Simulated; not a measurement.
# Hg4Br4Ag4S4, a composed functional: a self-consistent calculation at fixed positions

Program: an electronic-structure code (development build), plane waves with its own PAW datasets. The cell is strained, with displaced atoms. It was generated, and needn't be a real material.

## Input

Lengths are in Å, energies in eV and positions fractional. Keys for the starting density, mixing and convergence are left out.

```yaml
crystal:
  lattice:
    - [9.52473, 0.008768, -0.004395]
    - [0.004236, 4.631391, 0.00417]
    - [-0.004294, 0.008432, 9.351635]
  atoms:
    - { symbol: Hg, position: [0.255354, 0.504871, 0.768689] }
    - { symbol: Hg, position: [0.750074, 0.495743, 0.227064] }
    - { symbol: Br, position: [0.255715, 0.014523, 0.98115] }
    - { symbol: Br, position: [0.748554, 0.981471, 0.014308] }
    - { symbol: Br, position: [0.255184, 0.984946, 0.483639] }
    - { symbol: Br, position: [0.744209, 0.994913, 0.522984] }
    - { symbol: Ag, position: [0.078331, 0.010776, 0.207814] }
    - { symbol: Ag, position: [0.431812, 0.998821, 0.20553] }
    - { symbol: Ag, position: [0.58161, 0.996758, 0.792687] }
    - { symbol: Ag, position: [0.926763, 0.004133, 0.78802] }
    - { symbol: S, position: [0.00108, 0.494027, 0.748516] }
    - { symbol: S, position: [0.497784, 0.495343, 0.750558] }
    - { symbol: S, position: [0.505735, 0.494769, 0.241074] }
    - { symbol: S, position: [0.988047, 0.505199, 0.251537] }
    - { symbol: Hg, position: [0.999239, 0.49253, 0.495486] }
    - { symbol: Hg, position: [0.504254, 0.515855, 0.495003] }
kpoints:
  mp_grid: { grid: [2, 4, 2], shift: [0.0, 0.0, 0.5] }
magnetization:
  spin_polarized: false
scf:
  occupations: { method: fermi_dirac, width: 0.0615 }
  lower_state_search: "off"
hamiltonian:
  pseudopotentials: { kind: paw }
  xc: { exchange: slater, correlation: none }
basis:
  ecutwfc: 420
```

## Result

- Free energy: -96297.5239 eV per cell, -6018.5952 eV per atom (its zero depends on the PAW datasets)
- Energy extrapolated to zero smearing: -96297.5239 eV per cell
- Valence electrons: 208
- k-points at the start of the run: 8
- Spin: not polarised

Electrons near each atom are the smooth valence density's integral over a sphere (radii in Å: Hg 1.40, Br 1.40, Ag 1.40, S 1.32). The spheres may overlap, only waves up to 11 Å⁻¹ are summed, and the values aren't ionic charges.

| Atom | Electrons |
|---|---|
| Hg 1 | 18.62 |
| Hg 2 | 18.70 |
| Br 3 | 6.00 |
| Br 4 | 6.03 |
| Br 5 | 5.94 |
| Br 6 | 5.95 |
| Ag 7 | 17.97 |
| Ag 8 | 18.03 |
| Ag 9 | 18.03 |
| Ag 10 | 18.02 |
| S 11 | 5.38 |
| S 12 | 5.41 |
| S 13 | 5.44 |
| S 14 | 5.51 |
| Hg 15 | 18.66 |
| Hg 16 | 18.59 |

Long-wave Fourier components of the smooth valence density, as its integral over the cell times exp(-iG·r), in electrons:

| h k l | d, Å | Re | Im |
|---|---|---|---|
| 1 0 0 | 9.525 | -1.44 | 1.94 |
| 0 0 1 | 9.352 | -13.8 | -0.41 |
| 1 0 -1 | 6.676 | -6.49 | -0.44 |
| 1 0 1 | 6.670 | 4.50 | 0.27 |
| 2 0 0 | 4.762 | 34.4 | -1.16 |
| 0 0 2 | 4.676 | -51.3 | -0.48 |
| 0 1 0 | 4.631 | 1.43 | 0.31 |
| 2 0 -1 | 4.245 | -24.3 | 2.64 |
| 2 0 1 | 4.242 | -26.6 | -2.03 |
| 1 0 -2 | 4.199 | 1.42 | -0.77 |
| 1 0 2 | 4.196 | -2.51 | -0.33 |
| 1 1 0 | 4.168 | -0.34 | -3.77 |
| 1 -1 0 | 4.162 | 0.09 | 3.56 |
| 0 1 1 | 4.153 | 40.7 | -0.18 |

This state isn't known to be the ground state.
